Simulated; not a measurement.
# Ce2S2, r2SCAN: a self-consistent calculation at fixed positions

Program: an electronic-structure code (development build), plane waves with its own PAW datasets. The cell is a known structure type with other elements put in, at an estimated volume. It was generated, and needn't be a real material.

## Input

Lengths are in Å, energies in eV and positions fractional. Keys for the starting density, mixing and convergence are left out.

```yaml
crystal:
  lattice:
    - [2.825476, 5.650952, 2.825476]
    - [2.825476, 0.0, 2.825476]
    - [-2.825476, 0.0, 2.825476]
  atoms:
    - { symbol: Ce, position: [0.0, 0.0, 0.0], spin: 1.0 }
    - { symbol: Ce, position: [0.5, 0.0, 0.5], spin: -1.0 }
    - { symbol: S, position: [0.0, 0.5, 0.5] }
    - { symbol: S, position: [0.5, 0.5, 0.0] }
kpoints:
  mp_grid: { grid: [3, 6, 5], shift: [0.0, 0.0, 0.0] }
magnetization:
  spin_polarized: true
scf:
  occupations: { method: fermi_dirac }
hamiltonian:
  pseudopotentials: { kind: paw }
  xc: r2scan
basis:
  ecutwfc: 500
```

## Result

- Free energy: -15000.3466 eV per cell, -3750.0866 eV per atom (its zero depends on the PAW datasets)
- Energy extrapolated to zero smearing: -15000.2714 eV per cell
- Valence electrons: 36
- k-points at the start of the run: 46 (the crystal's symmetry wasn't imposed)
- Spin: collinear
- Total spin moment of the cell: about 0.0 μB

Electrons near each atom are the smooth valence density's integral over a sphere (radii in Å: Ce 1.40, S 1.32). The spheres may overlap, only waves up to 11 Å⁻¹ are summed, and the values aren't ionic charges. The spin moments are the program's own, from other spheres that don't overlap.

| Atom | Electrons | Spin moment, μB |
|---|---|---|
| Ce 1 | 9.43 | 0.91 |
| Ce 2 | 9.43 | -0.91 |
| S 3 | 5.57 | 0.00 |
| S 4 | 5.57 | 0.00 |

Long-wave Fourier components of the smooth valence density, as its integral over the cell times exp(-iG·r), in electrons:

| h k l | d, Å | Re | Im |
|---|---|---|---|
| 0 1 0 | 3.263 | 4.38 | 0.00 |
| 1 0 1 | 3.263 | 4.38 | 0.00 |
| 1 0 -1 | 3.263 | 4.38 | 0.00 |
| 2 1 0 | 3.263 | 4.38 | 0.00 |
| 1 1 1 | 2.825 | 13.0 | 0.00 |
| 1 1 -1 | 2.825 | 13.0 | 0.00 |
| 2 0 0 | 2.825 | 13.0 | 0.00 |
| 0 0 2 | 1.998 | 4.67 | 0.00 |
| 1 -1 1 | 1.998 | 4.67 | 0.00 |
| 1 -1 -1 | 1.998 | 4.67 | 0.00 |
| 2 2 0 | 1.998 | 4.67 | 0.00 |
| 3 1 1 | 1.998 | 4.67 | 0.00 |
| 3 1 -1 | 1.998 | 4.67 | 0.00 |
| 0 1 2 | 1.704 | 0.58 | 0.00 |

This state isn't known to be the ground state. An open f shell has many self-consistent states, and a run often ends in a higher one.
